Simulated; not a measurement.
# Hg2S2O8, r2SCAN: a self-consistent calculation at fixed positions

Program: an electronic-structure code (development build), plane waves with its own PAW datasets. The cell is a known structure type with other elements put in, then strained and with its atoms displaced. It was generated, and needn't be a real material.

## Input

Lengths are in Å, energies in eV and positions fractional. Keys for the starting density, mixing and convergence are left out.

```yaml
crystal:
  lattice:
    - [2.65481, 4.241823, -0.049831]
    - [2.74481, -4.300911, 0.073426]
    - [-0.029623, 0.101598, -6.770549]
  atoms:
    - { symbol: Hg, position: [0.981416, 0.980276, 0.013729] }
    - { symbol: Hg, position: [0.996275, 0.008326, 0.485564] }
    - { symbol: S, position: [0.343352, 0.602912, 0.746432] }
    - { symbol: S, position: [0.600288, 0.382785, 0.242465] }
    - { symbol: O, position: [0.27404, 0.764172, 0.938126] }
    - { symbol: O, position: [0.795307, 0.263817, 0.430207] }
    - { symbol: O, position: [0.736005, 0.230003, 0.051981] }
    - { symbol: O, position: [0.239223, 0.764635, 0.583291] }
    - { symbol: O, position: [0.725711, 0.767925, 0.771915] }
    - { symbol: O, position: [0.263296, 0.238158, 0.247755] }
    - { symbol: O, position: [0.786289, 0.701017, 0.265589] }
    - { symbol: O, position: [0.228502, 0.285798, 0.753034] }
kpoints:
  mp_grid: { grid: [4, 4, 3], shift: [0.0, 0.5, 0.0] }
magnetization:
  spin_polarized: false
scf:
  occupations: { method: fermi_dirac, width: 0.0142 }
  lower_state_search: "off"
hamiltonian:
  pseudopotentials: { kind: paw }
  xc: r2scan
basis:
  ecutwfc: 500
```

## Result

- Free energy: -33999.6097 eV per cell, -2833.3008 eV per atom (its zero depends on the PAW datasets)
- Energy extrapolated to zero smearing: -33999.6097 eV per cell
- Valence electrons: 100
- k-points at the start of the run: 24
- Spin: not polarised

Electrons near each atom are the smooth valence density's integral over a sphere (radii in Å: Hg 1.40, S 1.32, O 0.95). The spheres may overlap, only waves up to 11 Å⁻¹ are summed, and the values aren't ionic charges.

| Atom | Electrons |
|---|---|
| Hg 1 | 18.74 |
| Hg 2 | 18.81 |
| S 3 | 8.01 |
| S 4 | 7.70 |
| O 5 | 5.76 |
| O 6 | 5.62 |
| O 7 | 5.63 |
| O 8 | 5.75 |
| O 9 | 5.71 |
| O 10 | 5.93 |
| O 11 | 5.98 |
| O 12 | 5.94 |

Long-wave Fourier components of the smooth valence density, as the integral over the cell of the density times exp(-iG·r), in electrons:

| h k l | d, Å | Re | Im |
|---|---|---|---|
| 0 0 1 | 6.768 | 1.13 | -2.31 |
| 0 1 0 | 4.607 | 25.3 | 0.79 |
| 1 0 0 | 4.520 | 27.7 | 1.20 |
| 1 -1 0 | 4.269 | 29.6 | 1.56 |
| 0 1 -1 | 3.850 | 13.5 | 4.41 |
| 1 0 1 | 3.774 | 9.37 | -1.61 |
| 0 1 1 | 3.769 | -11.2 | 0.85 |
| 1 0 -1 | 3.744 | -15.4 | 4.77 |
| 1 -1 1 | 3.660 | -11.3 | -4.33 |
| 1 -1 -1 | 3.564 | 10.7 | 2.93 |
| 0 0 2 | 3.384 | 15.5 | 2.00 |
| 0 1 -2 | 2.758 | 28.0 | 0.97 |
| 1 0 2 | 2.720 | 21.8 | 3.87 |
| 1 1 0 | 2.699 | 25.2 | 1.43 |

This state isn't known to be the ground state.
